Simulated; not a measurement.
# Mg2Ti2O6, PBE: a self-consistent calculation at fixed positions

Program: an electronic-structure code (development build), plane waves with its own PAW datasets. The cell is a slab in vacuum. It was generated, and needn't be a real material.

## Input

Lengths are in Å, energies in eV and positions fractional. Keys for the starting density, mixing and convergence are left out.

```yaml
crystal:
  lattice:
    - [4.909401, 0.0, 0.0]
    - [2.250584, -8.69701, 0.0]
    - [0.0, 0.0, 11.417118]
  atoms:
    - { symbol: Mg, position: [0.51662, 0.319724, 0.095995] }
    - { symbol: Mg, position: [0.660857, 0.979057, 0.025273] }
    - { symbol: Ti, position: [0.31963, 0.71867, 0.140968] }
    - { symbol: Ti, position: [0.856678, 0.617156, 0.02915] }
    - { symbol: O, position: [0.774415, 0.126148, 0.195484] }
    - { symbol: O, position: [0.353824, 0.946427, 0.091957] }
    - { symbol: O, position: [0.008007, 0.784431, 0.021768] }
    - { symbol: O, position: [0.715595, 0.635025, 0.181086] }
    - { symbol: O, position: [0.855529, 0.383631, 0.05662] }
    - { symbol: O, position: [0.210826, 0.524179, 0.128535] }
kpoints:
  mp_grid: { grid: [4, 2, 1], shift: [0.0, 0.0, 0.0] }
magnetization:
  spin_polarized: false
scf:
  occupations: { method: methfessel_paxton, width: 0.2526 }
  lower_state_search: "off"
hamiltonian:
  pseudopotentials: { kind: paw }
  xc: pbe
basis:
  ecutwfc: 420
```

## Result

- Free energy: -12250.6099 eV per cell, -1225.0610 eV per atom (its zero depends on the PAW datasets)
- Energy extrapolated to zero smearing: -12250.5898 eV per cell
- Valence electrons: 80
- k-points at the start of the run: 6
- Spin: not polarised

Electrons near each atom are the smooth valence density's integral over a sphere (radii in Å: Mg 1.40, Ti 1.40, O 0.95). The spheres may overlap, only waves up to 11 Å⁻¹ are summed, and the values aren't ionic charges.

| Atom | Electrons |
|---|---|
| Mg 1 | 9.13 |
| Mg 2 | 9.43 |
| Ti 3 | 11.15 |
| Ti 4 | 11.59 |
| O 5 | 5.31 |
| O 6 | 5.55 |
| O 7 | 5.72 |
| O 8 | 5.62 |
| O 9 | 5.52 |
| O 10 | 5.63 |

Long-wave Fourier components of the smooth valence density, as its integral over the cell times exp(-iG·r), in electrons:

| h k l | d, Å | Re | Im |
|---|---|---|---|
| 0 0 1 | 11.417 | 60.7 | -39.6 |
| 0 1 0 | 8.697 | -8.05 | 15.5 |
| 0 1 1 | 6.918 | 0.10 | 18.3 |
| 0 1 -1 | 6.918 | -11.6 | 6.80 |
| 0 0 2 | 5.709 | 22.5 | -48.4 |
| 0 1 2 | 4.772 | 6.99 | 14.3 |
| 0 1 -2 | 4.772 | -6.80 | -2.21 |
| 1 0 0 | 4.753 | -4.07 | 11.9 |
| 1 1 0 | 4.695 | -0.25 | 8.03 |
| 1 0 1 | 4.388 | 0.66 | 16.1 |
| 1 0 -1 | 4.388 | -3.25 | 3.18 |
| 0 2 0 | 4.348 | -0.34 | -5.16 |
| 1 1 1 | 4.342 | -2.62 | 0.72 |
| 1 1 -1 | 4.342 | -6.34 | 14.0 |

This state isn't known to be the ground state.
